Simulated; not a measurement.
# Rh2Sb2, a composed functional: a self-consistent calculation at fixed positions

Program: an electronic-structure code (development build), plane waves with its own PAW datasets. The cell is a known structure type with other elements put in, at an estimated volume. It was generated, and needn't be a real material.

## Input

Lengths are in Å, energies in eV and positions fractional. Keys for the starting density, mixing and convergence are left out.

```yaml
crystal:
  lattice:
    - [3.98895508, 0.0, 0.0]
    - [-1.99447804, 3.45453907, 0.0]
    - [0.0, 0.0, 5.51769774]
  atoms:
    - { symbol: Rh, position: [0.0, 0.0, 0.0] }
    - { symbol: Rh, position: [0.0, 0.0, 0.5] }
    - { symbol: Sb, position: [0.33333, 0.66667, 0.25] }
    - { symbol: Sb, position: [0.66666, 0.33333, 0.75] }
kpoints:
  mp_grid: { grid: [5, 5, 3], shift: [0.0, 0.0, 0.0] }
magnetization:
  spin_polarized: false
scf:
  occupations: { method: fermi_dirac, width: 0.0836 }
  lower_state_search: "off"
hamiltonian:
  pseudopotentials: { kind: paw }
  xc:
    exchange: { pbe: { weight: 1.0, kappa: 1.131, mu: 0.1994 } }
    correlation: { pbe: { weight: 1.0, beta: 0.0728 } }
basis:
  ecutwfc: 420
```

## Result

- Free energy: -25718.7391 eV per cell, -6429.6848 eV per atom (its zero depends on the PAW datasets)
- Energy extrapolated to zero smearing: -25718.7117 eV per cell
- Valence electrons: 64
- k-points at the start of the run: 10
- Spin: not polarised

Electrons near each atom are the smooth valence density's integral over a sphere (radii in Å: Rh 1.40, Sb 1.40). The spheres may overlap, only waves up to 11 Å⁻¹ are summed, and the values aren't ionic charges.

| Atom | Electrons |
|---|---|
| Rh 1 | 16.49 |
| Rh 2 | 16.49 |
| Sb 3 | 13.22 |
| Sb 4 | 13.22 |

Long-wave Fourier components of the smooth valence density, as the integral over the cell of the density times exp(-iG·r), in electrons:

| h k l | d, Å | Re | Im |
|---|---|---|---|
| 0 1 0 | 3.454 | 14.0 | 0.00 |
| 1 -1 0 | 3.454 | 14.0 | 0.00 |
| 1 0 0 | 3.454 | 14.0 | 0.00 |
| 0 1 1 | 2.928 | 15.0 | 0.00 |
| 0 1 -1 | 2.928 | -15.0 | 0.00 |
| 1 -1 1 | 2.928 | 15.0 | 0.00 |
| 1 -1 -1 | 2.928 | -15.0 | 0.00 |
| 1 0 1 | 2.928 | -15.0 | 0.00 |
| 1 0 -1 | 2.928 | 15.0 | 0.00 |
| 0 0 2 | 2.759 | 3.51 | 0.00 |
| 0 1 2 | 2.156 | 21.3 | 0.00 |
| 0 1 -2 | 2.156 | 21.3 | 0.00 |
| 1 0 2 | 2.156 | 21.3 | 0.00 |
| 1 0 -2 | 2.156 | 21.3 | 0.00 |

This state isn't known to be the ground state.
